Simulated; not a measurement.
# Ni4Si2O8, r2SCAN: a self-consistent calculation at fixed positions

Program: an electronic-structure code (development build), plane waves with its own PAW datasets. The cell matches entry 9005828 of the Crystallography Open Database, at 1.002 times its volume per atom.

## Input

Lengths are in Å, energies in eV and positions fractional. Keys for the starting density, mixing and convergence are left out.

```yaml
crystal:
  lattice:
    - [0.0, 4.04818117, 4.04818117]
    - [4.04818117, 0.0, 4.04818117]
    - [4.04818117, 4.04818117, 0.0]
  atoms:
    - { symbol: Ni, position: [0.625, 0.625, 0.625] }
    - { symbol: Ni, position: [0.125, 0.625, 0.625] }
    - { symbol: Ni, position: [0.625, 0.625, 0.125] }
    - { symbol: Ni, position: [0.625, 0.125, 0.625] }
    - { symbol: Si, position: [0.0, 0.0, 0.0] }
    - { symbol: Si, position: [0.25, 0.25, 0.25] }
    - { symbol: O, position: [0.368, 0.368, 0.368] }
    - { symbol: O, position: [0.354, 0.882, 0.882] }
    - { symbol: O, position: [0.368, 0.368, 0.896] }
    - { symbol: O, position: [0.882, 0.354, 0.882] }
    - { symbol: O, position: [0.896, 0.368, 0.368] }
    - { symbol: O, position: [0.882, 0.882, 0.882] }
    - { symbol: O, position: [0.368, 0.896, 0.368] }
    - { symbol: O, position: [0.882, 0.882, 0.354] }
kpoints:
  mp_grid: { grid: [4, 4, 4], shift: [0.0, 0.0, 0.0] }
magnetization:
  spin_polarized: false
scf:
  occupations: { method: fermi_dirac, width: 0.0255 }
  lower_state_search: "off"
hamiltonian:
  pseudopotentials: { kind: paw }
  xc: r2scan
basis:
  ecutwfc: 500
```

## Result

- Free energy: -29207.8388 eV per cell, -2086.2742 eV per atom (its zero depends on the PAW datasets)
- Energy extrapolated to zero smearing: -29207.8081 eV per cell
- Valence electrons: 128
- k-points at the start of the run: 8
- Spin: not polarised

Electrons near each atom are the smooth valence density's integral over a sphere (radii in Å: Ni 1.38, Si 1.40, O 0.95). The spheres may overlap, only waves up to 11 Å⁻¹ are summed, and the values aren't ionic charges.

| Atom | Electrons |
|---|---|
| Ni 1 | 17.60 |
| Ni 2 | 17.60 |
| Ni 3 | 17.60 |
| Ni 4 | 17.60 |
| Si 5 | 6.71 |
| Si 6 | 6.71 |
| O 7 | 5.85 |
| O 8 | 5.85 |
| O 9 | 5.85 |
| O 10 | 5.85 |
| O 11 | 5.85 |
| O 12 | 5.85 |
| O 13 | 5.85 |
| O 14 | 5.85 |

Long-wave Fourier components of the smooth valence density, as its integral over the cell times exp(-iG·r), in electrons:

| h k l | d, Å | Re | Im |
|---|---|---|---|
| 0 0 1 | 4.674 | -18.1 | 18.1 |
| 0 1 0 | 4.674 | -18.1 | 18.1 |
| 1 0 0 | 4.674 | -18.1 | 18.1 |
| 1 1 1 | 4.674 | -18.1 | -18.1 |
| 0 1 -1 | 2.862 | 1.76 | 0.00 |
| 1 0 -1 | 2.862 | 1.76 | 0.00 |
| 1 1 2 | 2.862 | 1.76 | 0.00 |
| 1 -1 0 | 2.862 | 1.76 | 0.00 |
| 1 2 1 | 2.862 | 1.76 | 0.00 |
| 2 1 1 | 2.862 | 1.76 | 0.00 |
| 0 1 2 | 2.441 | 18.1 | 18.1 |
| 0 2 1 | 2.441 | 18.1 | 18.1 |
| 1 0 2 | 2.441 | 18.1 | 18.1 |
| 1 1 -1 | 2.441 | 18.1 | -18.1 |

This state isn't known to be the ground state.
